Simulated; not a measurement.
# Th2TeN2, r2SCAN: a self-consistent calculation at fixed positions

Program: an electronic-structure code (development build), plane waves with its own PAW datasets. The cell matches entry 2106252 of the Crystallography Open Database, at 1.042 times its volume per atom.

## Input

Lengths are in Å, energies in eV and positions fractional. Keys for the starting density, mixing and convergence are left out.

```yaml
crystal:
  lattice:
    - [0.0, 4.150954, 0.0]
    - [4.150954, 0.0, 0.0]
    - [2.075477, 2.075477, -6.597685]
  atoms:
    - { symbol: Th, position: [0.344, 0.344, 0.312] }
    - { symbol: Th, position: [0.656, 0.656, 0.688] }
    - { symbol: Te, position: [0.0, 0.0, 0.0] }
    - { symbol: "N", position: [0.25, 0.75, 0.5] }
    - { symbol: "N", position: [0.75, 0.25, 0.5] }
kpoints:
  mp_grid: { grid: [5, 5, 3], shift: [0.0, 0.0, 0.5] }
magnetization:
  spin_polarized: false
scf:
  occupations: { method: fermi_dirac }
  lower_state_search: "off"
hamiltonian:
  pseudopotentials: { kind: paw }
  xc: r2scan
basis:
  ecutwfc: 500
```

## Result

- Free energy: -34263.5707 eV per cell, -6852.7141 eV per atom (its zero depends on the PAW datasets)
- Energy extrapolated to zero smearing: -34263.5707 eV per cell
- Valence electrons: 50
- k-points at the start of the run: 24
- Spin: not polarised

Electrons near each atom are the smooth valence density's integral over a sphere (radii in Å: Th 1.40, Te 1.40, N 1.02). The spheres may overlap, only waves up to 11 Å⁻¹ are summed, and the values aren't ionic charges.

| Atom | Electrons |
|---|---|
| Th 1 | 8.56 |
| Th 2 | 8.56 |
| Te 3 | 14.22 |
| N 4 | 4.93 |
| N 5 | 4.93 |

Long-wave Fourier components of the smooth valence density, as its integral over the cell times exp(-iG·r), in electrons:

| h k l | d, Å | Re | Im |
|---|---|---|---|
| 0 0 1 | 6.598 | -2.46 | 0.00 |
| 0 1 0 | 3.960 | 5.04 | 0.00 |
| 0 1 1 | 3.960 | 5.04 | 0.00 |
| 1 0 0 | 3.960 | 5.04 | 0.00 |
| 1 0 1 | 3.960 | 5.04 | 0.00 |
| 0 0 2 | 3.299 | 11.4 | 0.00 |
| 0 1 2 | 3.019 | 17.1 | 0.00 |
| 0 1 -1 | 3.019 | 17.1 | 0.00 |
| 1 0 2 | 3.019 | 17.1 | 0.00 |
| 1 0 -1 | 3.019 | 17.1 | 0.00 |
| 1 1 1 | 2.935 | 9.54 | 0.00 |
| 1 -1 0 | 2.935 | 9.54 | 0.00 |
| 1 1 0 | 2.682 | 12.5 | 0.00 |
| 1 1 2 | 2.682 | 12.5 | 0.00 |

This state isn't known to be the ground state.
